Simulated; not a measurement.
# InLi2Ag, r2SCAN: a self-consistent calculation at fixed positions

Program: an electronic-structure code (development build), plane waves with its own PAW datasets. The cell is a known structure type with other elements put in, at an estimated volume. It was generated, and needn't be a real material.

## Input

Lengths are in Å, energies in eV and positions fractional. Keys for the starting density, mixing and convergence are left out.

```yaml
crystal:
  lattice:
    - [0.0, 3.235018, 3.235018]
    - [3.235018, 0.0, 3.235018]
    - [3.235018, 3.235018, 0.0]
  atoms:
    - { symbol: In, position: [0.0, 0.0, 0.0] }
    - { symbol: Li, position: [0.25, 0.25, 0.25] }
    - { symbol: Ag, position: [0.75, 0.75, 0.75] }
    - { symbol: Li, position: [0.5, 0.5, 0.5] }
kpoints:
  mp_grid: { grid: [5, 5, 5], shift: [0.0, 0.0, 0.0] }
magnetization:
  spin_polarized: false
scf:
  occupations: { method: cold, width: 0.1094 }
  lower_state_search: "off"
hamiltonian:
  pseudopotentials: { kind: paw }
  xc: r2scan
basis:
  ecutwfc: 500
```

## Result

- Free energy: -13627.2305 eV per cell, -3406.8076 eV per atom (its zero depends on the PAW datasets)
- Energy extrapolated to zero smearing: -13627.2269 eV per cell
- Valence electrons: 38
- k-points at the start of the run: 10
- Spin: not polarised

Electrons near each atom are the smooth valence density's integral over a sphere (radii in Å: In 1.40, Li 1.40, Ag 1.40). The spheres may overlap, only waves up to 11 Å⁻¹ are summed, and the values aren't ionic charges.

| Atom | Electrons |
|---|---|
| In 1 | 11.56 |
| Li 2 | 2.73 |
| Ag 3 | 18.17 |
| Li 4 | 2.70 |

Long-wave Fourier components of the smooth valence density, as its integral over the cell times exp(-iG·r), in electrons:

| h k l | d, Å | Re | Im |
|---|---|---|---|
| 0 1 0 | 3.736 | 6.86 | 12.4 |
| 1 0 0 | 3.736 | 6.86 | 12.4 |
| 0 0 1 | 3.736 | 6.86 | 12.4 |
| 1 1 1 | 3.736 | 6.86 | -12.4 |
| 0 1 1 | 3.235 | -5.24 | 0.00 |
| 1 0 1 | 3.235 | -5.24 | 0.00 |
| 1 1 0 | 3.235 | -5.24 | 0.00 |
| 1 -1 0 | 2.288 | 18.6 | 0.00 |
| 0 1 -1 | 2.288 | 18.6 | 0.00 |
| 1 0 -1 | 2.288 | 18.6 | 0.00 |
| 1 2 1 | 2.288 | 18.6 | 0.00 |
| 2 1 1 | 2.288 | 18.6 | 0.00 |
| 1 1 2 | 2.288 | 18.6 | 0.00 |
| 0 2 1 | 1.951 | 3.09 | -6.56 |

This state isn't known to be the ground state.
